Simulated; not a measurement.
# Hf2O4, a composed functional: a self-consistent calculation at fixed positions

Program: an electronic-structure code (development build), plane waves with its own PAW datasets. The cell is strained, with displaced atoms. It was generated, and needn't be a real material.

## Input

Lengths are in Å, energies in eV and positions fractional. Keys for the starting density, mixing and convergence are left out.

```yaml
crystal:
  lattice:
    - [-2.555728, 0.033955, 2.447698]
    - [2.60652, 0.010952, 2.498489]
    - [-0.023003, 5.061528, 0.044908]
  atoms:
    - { symbol: Hf, position: [0.024401, 0.968238, 0.970234] }
    - { symbol: Hf, position: [0.482935, 0.492901, 0.521474] }
    - { symbol: O, position: [0.995147, 0.540293, 0.250497] }
    - { symbol: O, position: [0.610115, 0.015411, 0.721867] }
    - { symbol: O, position: [0.978599, 0.484222, 0.712797] }
    - { symbol: O, position: [0.472418, 0.992106, 0.220733] }
kpoints:
  mp_grid: { grid: [5, 5, 4], shift: [0.0, 0.5, 0.5] }
magnetization:
  spin_polarized: false
scf:
  occupations: { method: fermi_dirac }
  lower_state_search: "off"
hamiltonian:
  pseudopotentials: { kind: paw }
  xc: { exchange: r2scan, correlation: pbesol }
basis:
  ecutwfc: 500
```

## Result

- Free energy: -33779.6326 eV per cell, -5629.9388 eV per atom (its zero depends on the PAW datasets)
- Energy extrapolated to zero smearing: -33779.6326 eV per cell
- Valence electrons: 76
- k-points at the start of the run: 50
- Spin: not polarised

Electrons near each atom are the smooth valence density's integral over a sphere (radii in Å: Hf 1.40, O 0.95). The spheres may overlap, only waves up to 11 Å⁻¹ are summed, and the values aren't ionic charges.

| Atom | Electrons |
|---|---|
| Hf 1 | 24.27 |
| Hf 2 | 24.31 |
| O 3 | 5.83 |
| O 4 | 5.96 |
| O 5 | 5.97 |
| O 6 | 5.83 |

Long-wave Fourier components of the smooth valence density, as its integral over the cell times exp(-iG·r), in electrons:

| h k l | d, Å | Re | Im |
|---|---|---|---|
| 0 0 1 | 5.061 | -1.44 | 6.68 |
| 0 1 0 | 3.607 | -0.20 | 3.51 |
| 1 0 0 | 3.535 | 1.08 | -1.78 |
| 0 1 1 | 2.947 | 36.3 | 5.13 |
| 0 1 -1 | 2.928 | 32.8 | 3.45 |
| 1 0 1 | 2.925 | 28.8 | 0.11 |
| 1 0 -1 | 2.872 | 35.0 | -3.15 |
| 1 -1 0 | 2.581 | 14.6 | -3.93 |
| 0 0 2 | 2.530 | 13.8 | -3.19 |
| 1 1 0 | 2.472 | 15.5 | 4.92 |
| 1 -1 1 | 2.308 | -2.89 | -1.27 |
| 1 -1 -1 | 2.290 | 2.39 | -11.0 |
| 1 1 1 | 2.237 | -1.48 | 3.50 |
| 1 1 -1 | 2.206 | 2.70 | -7.15 |

This state isn't known to be the ground state.
